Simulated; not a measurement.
# OsO3Ca, PBE +U with spin-orbit coupling: a self-consistent calculation at fixed positions

Program: an electronic-structure code (development build), plane waves with its own PAW datasets. The cell is a known structure type with other elements put in, at an estimated volume, with no exact symmetry. It was generated, and needn't be a real material.

## Input

Lengths are in Å, energies in eV and positions fractional. Keys for the starting density, mixing and convergence are left out.

```yaml
crystal:
  lattice:
    - [4.07947912, 0.0, 0.0]
    - [0.0, 4.07947912, 0.0]
    - [0.0, 0.0, 4.07947912]
  atoms:
    - { symbol: Os, position: [0.002025906, 0.995686801, 0.991005447] }
    - { symbol: O, position: [0.488640081, 0.989409284, 0.004226536] }
    - { symbol: O, position: [0.011032247, 0.518458769, 0.001235154] }
    - { symbol: O, position: [0.991364254, 0.997289784, 0.489681247] }
    - { symbol: Ca, position: [0.504711547, 0.498394973, 0.49313788] }
kpoints:
  mp_grid: { grid: [5, 5, 5], shift: [0.0, 0.0, 0.0] }
magnetization:
  noncollinear: true
  spin_orbit: true
scf:
  occupations: { method: fermi_dirac, width: 0.0603 }
hamiltonian:
  pseudopotentials: { kind: paw_fr }
  xc: pbe
  hubbard:
    projectors: all-electron-ortho-atomic
    sites: [{ species: Os, l: d, u_eff: 1.44 }]
basis:
  ecutwfc: 420
```

## Result

- Free energy: -14931.8877 eV per cell, -2986.3775 eV per atom (its zero depends on the PAW datasets)
- Energy extrapolated to zero smearing: -14931.8745 eV per cell
- Valence electrons: 44
- k-points at the start of the run: 63
- Spin: spinor wavefunctions, with every site's spin moment under 0.01 μB

Electrons near each atom are the smooth valence density's integral over a sphere (radii in Å: Os 1.40, O 0.95, Ca 1.40). The spheres may overlap, only waves up to 11 Å⁻¹ are summed, and the values aren't ionic charges.

| Atom | Electrons |
|---|---|
| Os 1 | 15.09 |
| O 2 | 5.68 |
| O 3 | 5.69 |
| O 4 | 5.68 |
| Ca 5 | 8.23 |

Eigenvalues of the Hubbard occupation matrices (spin and orbital together):

- Os 1 5d: 0.36 0.36 0.36 0.36 0.53 0.53 0.91 0.91 0.91 0.91

Long-wave Fourier components of the smooth valence density, as the integral over the cell of the density times exp(-iG·r), in electrons:

| h k l | d, Å | Re | Im |
|---|---|---|---|
| 0 0 1 | 4.080 | 9.67 | -0.17 |
| 0 1 0 | 4.080 | 9.70 | 1.27 |
| 1 0 0 | 4.080 | 9.66 | -0.38 |
| 0 1 1 | 2.885 | 9.56 | 1.37 |
| 0 1 -1 | 2.885 | 9.56 | 0.65 |
| 1 0 1 | 2.885 | 9.57 | -0.60 |
| 1 0 -1 | 2.885 | 9.53 | -1.65 |
| 1 1 0 | 2.885 | 9.66 | 0.53 |
| 1 -1 0 | 2.885 | 9.55 | -0.61 |
| 1 1 1 | 2.355 | -8.59 | 0.18 |
| 1 1 -1 | 2.355 | -8.59 | 0.02 |
| 1 -1 1 | 2.355 | -8.67 | -0.35 |
| 1 -1 -1 | 2.355 | -8.71 | -0.51 |
| 0 0 2 | 2.040 | 18.1 | 1.11 |

A later search on this cell and these settings reached a state 8.6 meV per atom lower, so the state above isn't the ground state.
